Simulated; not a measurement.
# Fe5Hf5F30, a composed functional: a self-consistent calculation at fixed positions

Program: an electronic-structure code (development build), plane waves with its own PAW datasets. The cell is a slab in vacuum. It was generated, and needn't be a real material.

## Input

Lengths are in Å, energies in eV and positions fractional. Keys for the starting density, mixing and convergence are left out.

```yaml
crystal:
  lattice:
    - [5.389789, 0.0, 0.0]
    - [-2.751893, -4.82032, 0.0]
    - [0.0, 0.0, 32.709805]
  atoms:
    - { symbol: Fe, position: [0.601431, 0.361231, 0.056617] }
    - { symbol: Fe, position: [0.976925, 0.09425, 0.204586] }
    - { symbol: Fe, position: [0.272893, 0.768128, 0.349697] }
    - { symbol: Fe, position: [0.597527, 0.414061, 0.4961] }
    - { symbol: Fe, position: [0.957841, 0.113253, 0.640241] }
    - { symbol: Hf, position: [0.29463, 0.724577, 0.125642] }
    - { symbol: Hf, position: [0.592102, 0.391263, 0.27503] }
    - { symbol: Hf, position: [0.944026, 0.110093, 0.422572] }
    - { symbol: Hf, position: [0.27634, 0.765334, 0.566544] }
    - { symbol: Hf, position: [0.61826, 0.458516, 0.713631] }
    - { symbol: F, position: [0.904112, 0.700804, 0.012742] }
    - { symbol: F, position: [0.220337, 0.417485, 0.16442] }
    - { symbol: F, position: [0.575193, 0.101873, 0.310524] }
    - { symbol: F, position: [0.939976, 0.800764, 0.45416] }
    - { symbol: F, position: [0.193657, 0.445375, 0.603673] }
    - { symbol: F, position: [0.69561, 0.086594, 0.019271] }
    - { symbol: F, position: [0.006016, 0.779178, 0.166487] }
    - { symbol: F, position: [0.346673, 0.436094, 0.30907] }
    - { symbol: F, position: [0.64995, 0.105504, 0.455897] }
    - { symbol: F, position: [0.001485, 0.844135, 0.602856] }
    - { symbol: F, position: [0.282776, 0.326668, 0.014443] }
    - { symbol: F, position: [0.63182, 0.990056, 0.163453] }
    - { symbol: F, position: [0.935991, 0.658139, 0.311478] }
    - { symbol: F, position: [0.283555, 0.366166, 0.456204] }
    - { symbol: F, position: [0.564651, 0.015747, 0.602443] }
    - { symbol: F, position: [0.34395, 0.039799, 0.091713] }
    - { symbol: F, position: [0.686602, 0.753161, 0.240458] }
    - { symbol: F, position: [0.020815, 0.401352, 0.38462] }
    - { symbol: F, position: [0.338802, 0.123882, 0.533356] }
    - { symbol: F, position: [0.679838, 0.787186, 0.674419] }
    - { symbol: F, position: [0.548435, 0.653728, 0.092996] }
    - { symbol: F, position: [0.884061, 0.366525, 0.23753] }
    - { symbol: F, position: [0.232575, 0.036435, 0.385428] }
    - { symbol: F, position: [0.500256, 0.695152, 0.533001] }
    - { symbol: F, position: [0.847025, 0.413623, 0.678607] }
    - { symbol: F, position: [0.977448, 0.474809, 0.090558] }
    - { symbol: F, position: [0.295308, 0.132124, 0.23585] }
    - { symbol: F, position: [0.597141, 0.85338, 0.381837] }
    - { symbol: F, position: [0.938114, 0.50186, 0.529128] }
    - { symbol: F, position: [0.306801, 0.190834, 0.680097] }
kpoints:
  mp_grid: { grid: [4, 4, 1], shift: [0.0, 0.0, 0.0] }
magnetization:
  spin_polarized: false
scf:
  occupations: { method: fermi_dirac }
  lower_state_search: "off"
hamiltonian:
  pseudopotentials: { kind: paw }
  xc: { exchange: r2scan, correlation: pbesol }
basis:
  ecutwfc: 500
```

## Result

- Free energy: -125534.7808 eV per cell, -3138.3695 eV per atom (its zero depends on the PAW datasets)
- Energy extrapolated to zero smearing: -125534.4481 eV per cell
- Valence electrons: 420
- k-points at the start of the run: 10
- Spin: not polarised

Electrons near each atom are the smooth valence density's integral over a sphere (radii in Å: Fe 1.40, Hf 1.40, F 0.96). The spheres may overlap, only waves up to 11 Å⁻¹ are summed, and the values aren't ionic charges.

| Atom | Electrons |
|---|---|
| Fe 1 | 14.95 |
| Fe 2 | 15.27 |
| Fe 3 | 15.43 |
| Fe 4 | 15.28 |
| Fe 5 | 15.26 |
| Hf 6 | 24.38 |
| Hf 7 | 24.54 |
| Hf 8 | 24.42 |
| Hf 9 | 24.65 |
| Hf 10 | 24.26 |
| F 11 | 6.48 |
| F 12 | 6.79 |
| F 13 | 6.80 |
| F 14 | 6.77 |
| F 15 | 6.79 |
| F 16 | 6.50 |
| F 17 | 6.73 |
| F 18 | 6.85 |
| F 19 | 6.80 |
| F 20 | 6.77 |
| F 21 | 6.50 |
| F 22 | 6.76 |
| F 23 | 6.78 |
| F 24 | 6.79 |
| F 25 | 6.82 |
| F 26 | 6.80 |
| F 27 | 6.74 |
| F 28 | 6.81 |
| F 29 | 6.77 |
| F 30 | 6.75 |
| F 31 | 6.80 |
| F 32 | 6.77 |
| F 33 | 6.76 |
| F 34 | 6.87 |
| F 35 | 6.86 |
| F 36 | 6.79 |
| F 37 | 6.81 |
| F 38 | 6.79 |
| F 39 | 6.79 |
| F 40 | 6.78 |

Long-wave Fourier components of the smooth valence density, as its integral over the cell times exp(-iG·r), in electrons:

| h k l | d, Å | Re | Im |
|---|---|---|---|
| 0 0 1 | 32.710 | -93.3 | -98.2 |
| 0 0 2 | 16.355 | 6.16 | -88.0 |
| 0 0 3 | 10.903 | 26.3 | -20.8 |
| 0 0 4 | 8.178 | -8.18 | -1.79 |
| 0 0 5 | 6.542 | -18.9 | -19.1 |
| 0 0 6 | 5.452 | -14.5 | -18.3 |
| 0 1 0 | 4.820 | -18.5 | -12.7 |
| 0 1 1 | 4.769 | -17.7 | -3.99 |
| 0 1 -1 | 4.769 | -16.6 | 13.9 |
| 1 -1 0 | 4.728 | -2.60 | -16.0 |
| 1 0 0 | 4.681 | -20.9 | -0.58 |
| 1 -1 1 | 4.679 | 4.80 | 6.35 |
| 1 -1 -1 | 4.679 | -13.2 | -24.6 |
| 0 0 7 | 4.673 | 46.7 | 18.5 |

This state isn't known to be the ground state.
